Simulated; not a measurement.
# C4VCs2, r2SCAN: a self-consistent calculation at fixed positions

Program: an electronic-structure code (development build), plane waves with its own PAW datasets. The cell is a known structure type with other elements put in, then strained and with its atoms displaced. It was generated, and needn't be a real material.

## Input

Lengths are in Å, energies in eV and positions fractional. Keys for the starting density, mixing and convergence are left out.

```yaml
crystal:
  lattice:
    - [0.127694, 4.624799, 0.093919]
    - [4.731902, 0.127694, -0.019612]
    - [2.460909, 2.227256, -7.053491]
  atoms:
    - { symbol: C, position: [0.169429, 0.148858, 0.684916] }
    - { symbol: C, position: [0.820228, 0.853234, 0.330437] }
    - { symbol: V, position: [0.945271, 0.037, 0.972449] }
    - { symbol: Cs, position: [0.344033, 0.404055, 0.305391] }
    - { symbol: Cs, position: [0.640493, 0.681293, 0.689237] }
    - { symbol: C, position: [0.014456, 0.47222, 0.99973] }
    - { symbol: C, position: [0.492269, 0.050863, 0.981291] }
kpoints:
  mp_grid: { grid: [4, 4, 3], shift: [0.5, 0.0, 0.0] }
magnetization:
  spin_polarized: false
scf:
  occupations: { method: fermi_dirac }
  lower_state_search: "off"
hamiltonian:
  pseudopotentials: { kind: paw }
  xc: r2scan
basis:
  ecutwfc: 500
```

## Result

- Free energy: -15278.2591 eV per cell, -2182.6084 eV per atom (its zero depends on the PAW datasets)
- Energy extrapolated to zero smearing: -15278.1346 eV per cell
- Valence electrons: 47
- k-points at the start of the run: 24
- Spin: not polarised

Electrons near each atom are the smooth valence density's integral over a sphere (radii in Å: C 1.06, V 1.40, Cs 1.40). The spheres may overlap, only waves up to 11 Å⁻¹ are summed, and the values aren't ionic charges.

| Atom | Electrons |
|---|---|
| C 1 | 3.27 |
| C 2 | 3.13 |
| V 3 | 12.12 |
| Cs 4 | 6.72 |
| Cs 5 | 6.74 |
| C 6 | 3.16 |
| C 7 | 3.24 |

Long-wave Fourier components of the smooth valence density, as its integral over the cell times exp(-iG·r), in electrons:

| h k l | d, Å | Re | Im |
|---|---|---|---|
| 0 0 1 | 7.086 | 10.6 | 2.55 |
| 0 1 1 | 4.497 | 8.17 | -0.65 |
| 0 1 0 | 4.470 | 7.13 | -2.19 |
| 1 0 0 | 4.444 | 6.22 | 2.80 |
| 1 0 1 | 4.337 | 7.03 | 3.92 |
| 0 0 2 | 3.543 | 4.60 | 3.88 |
| 1 1 1 | 3.397 | 16.0 | 1.05 |
| 1 0 -1 | 3.373 | 10.8 | 1.27 |
| 0 1 2 | 3.358 | 10.9 | -0.82 |
| 0 1 -1 | 3.324 | 9.49 | -7.17 |
| 1 0 2 | 3.235 | 8.58 | 5.58 |
| 1 -1 0 | 3.216 | 13.9 | 6.83 |
| 1 1 0 | 3.091 | 0.36 | 1.55 |
| 1 1 2 | 3.036 | -1.96 | 4.33 |

This state isn't known to be the ground state.
